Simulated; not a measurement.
# SnVFe2, a composed functional: a self-consistent calculation at fixed positions

Program: an electronic-structure code (development build), plane waves with its own PAW datasets. The cell matches entry 1523356 of the Crystallography Open Database, at 1.000 times its volume per atom.

## Input

Lengths are in Å, energies in eV and positions fractional. Keys for the starting density, mixing and convergence are left out.

```yaml
crystal:
  lattice:
    - [0.0, 2.979347, 2.979347]
    - [2.979347, 0.0, 2.979347]
    - [2.979347, 2.979347, 0.0]
  atoms:
    - { symbol: Sn, position: [0.0, 0.0, 0.0] }
    - { symbol: V, position: [0.5, 0.5, 0.5] }
    - { symbol: Fe, position: [0.25, 0.25, 0.25] }
    - { symbol: Fe, position: [0.75, 0.75, 0.75] }
kpoints:
  mp_grid: { grid: [5, 5, 5], shift: [0.0, 0.0, 0.0] }
magnetization:
  spin_polarized: false
scf:
  occupations: { method: fermi_dirac, width: 0.0596 }
  lower_state_search: "off"
hamiltonian:
  pseudopotentials: { kind: paw }
  xc: { exchange: r2scan, correlation: pbe }
basis:
  ecutwfc: 500
```

## Result

- Free energy: -17924.5892 eV per cell, -4481.1473 eV per atom (its zero depends on the PAW datasets)
- Energy extrapolated to zero smearing: -17924.5409 eV per cell
- Valence electrons: 59
- k-points at the start of the run: 10
- Spin: not polarised

Electrons near each atom are the smooth valence density's integral over a sphere (radii in Å: Sn 1.40, V 1.40, Fe 1.40). The spheres may overlap, only waves up to 11 Å⁻¹ are summed, and the values aren't ionic charges.

| Atom | Electrons |
|---|---|
| Sn 1 | 12.74 |
| V 2 | 12.36 |
| Fe 3 | 16.09 |
| Fe 4 | 16.09 |

Long-wave Fourier components of the smooth valence density, as the integral over the cell of the density times exp(-iG·r), in electrons:

| h k l | d, Å | Re | Im |
|---|---|---|---|
| 0 1 1 | 2.979 | -6.55 | 0.00 |
| 1 0 1 | 2.979 | -6.55 | 0.00 |
| 1 1 0 | 2.979 | -6.55 | 0.00 |
| 1 2 1 | 2.107 | 29.2 | 0.00 |
| 2 1 1 | 2.107 | 29.2 | 0.00 |
| 0 1 -1 | 2.107 | 29.2 | 0.00 |
| 1 0 -1 | 2.107 | 29.2 | 0.00 |
| 1 1 2 | 2.107 | 29.2 | 0.00 |
| 1 -1 0 | 2.107 | 29.2 | 0.00 |
| 1 2 2 | 1.797 | -0.41 | 0.00 |
| 2 1 2 | 1.797 | -0.41 | 0.00 |
| 0 1 2 | 1.797 | -0.41 | 0.00 |
| 0 2 1 | 1.797 | -0.41 | 0.00 |
| 1 0 2 | 1.797 | -0.41 | 0.00 |

This state isn't known to be the ground state. Spin polarisation was switched off, and a magnetic state may lie much lower.
